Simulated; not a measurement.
# O6Tl6F2C2, PBE: a self-consistent calculation at fixed positions

Program: an electronic-structure code (development build), plane waves with its own PAW datasets. The cell is strained, with displaced atoms. It was generated, and needn't be a real material.

## Input

Lengths are in Å, energies in eV and positions fractional. Keys for the starting density, mixing and convergence are left out.

```yaml
crystal:
  lattice:
    - [3.781424, 6.694779, -0.063264]
    - [-3.423329, 6.543001, -0.059391]
    - [-0.00313, -0.057998, 6.199117]
  atoms:
    - { symbol: O, position: [0.678251, 0.505722, 0.249011] }
    - { symbol: O, position: [0.321354, 0.49468, 0.74989] }
    - { symbol: O, position: [0.80689, 0.17529, 0.248518] }
    - { symbol: O, position: [0.191028, 0.823452, 0.748952] }
    - { symbol: O, position: [0.016131, 0.299827, 0.250052] }
    - { symbol: O, position: [0.991367, 0.692908, 0.75063] }
    - { symbol: Tl, position: [0.249745, 0.906539, 0.25189] }
    - { symbol: Tl, position: [0.744428, 0.093453, 0.748733] }
    - { symbol: Tl, position: [0.841101, 0.747723, 0.247825] }
    - { symbol: Tl, position: [0.15942, 0.255675, 0.748331] }
    - { symbol: F, position: [0.498991, 0.999785, 0.999749] }
    - { symbol: F, position: [0.499281, 0.000825, 0.49951] }
    - { symbol: C, position: [0.830859, 0.323899, 0.247987] }
    - { symbol: C, position: [0.170864, 0.674612, 0.750802] }
    - { symbol: Tl, position: [0.409828, 0.339852, 0.248465] }
    - { symbol: Tl, position: [0.594083, 0.657331, 0.745271] }
kpoints:
  mp_grid: { grid: [3, 3, 3], shift: [0.5, 0.0, 0.0] }
magnetization:
  spin_polarized: false
scf:
  occupations: { method: fermi_dirac }
  lower_state_search: "off"
hamiltonian:
  pseudopotentials: { kind: paw }
  xc: pbe
basis:
  ecutwfc: 420
```

## Result

- Free energy: -74186.8322 eV per cell, -4636.6770 eV per atom (its zero depends on the PAW datasets)
- Energy extrapolated to zero smearing: -74186.8322 eV per cell
- Valence electrons: 136
- k-points at the start of the run: 14
- Spin: not polarised

Electrons near each atom are the smooth valence density's integral over a sphere (radii in Å: O 0.95, Tl 1.40, F 0.96, C 1.06). The spheres may overlap, only waves up to 11 Å⁻¹ are summed, and the values aren't ionic charges.

| Atom | Electrons |
|---|---|
| O 1 | 6.05 |
| O 2 | 6.08 |
| O 3 | 6.06 |
| O 4 | 6.09 |
| O 5 | 5.86 |
| O 6 | 5.90 |
| Tl 7 | 11.15 |
| Tl 8 | 11.15 |
| Tl 9 | 11.13 |
| Tl 10 | 11.14 |
| F 11 | 6.64 |
| F 12 | 6.63 |
| C 13 | 6.49 |
| C 14 | 6.73 |
| Tl 15 | 11.13 |
| Tl 16 | 11.13 |

Long-wave Fourier components of the smooth valence density, as its integral over the cell times exp(-iG·r), in electrons:

| h k l | d, Å | Re | Im |
|---|---|---|---|
| 1 1 0 | 6.613 | -5.38 | 0.53 |
| 1 0 0 | 6.454 | -6.62 | -0.16 |
| 0 1 0 | 6.198 | 6.14 | -0.18 |
| 0 0 1 | 6.198 | -0.27 | 0.00 |
| 1 1 -1 | 4.565 | 10.3 | 0.90 |
| 1 0 -1 | 4.492 | -10.1 | 0.29 |
| 1 1 1 | 4.481 | -10.4 | 0.00 |
| 1 0 1 | 4.450 | 10.5 | 0.00 |
| 0 1 -1 | 4.402 | 10.6 | 0.50 |
| 0 1 1 | 4.365 | -10.8 | -0.76 |
| 2 1 0 | 3.843 | 1.05 | -0.23 |
| 1 2 0 | 3.681 | -1.57 | 0.43 |
| 1 -1 0 | 3.599 | -2.08 | -0.29 |
| 2 2 0 | 3.306 | -8.03 | 0.00 |

This state isn't known to be the ground state.
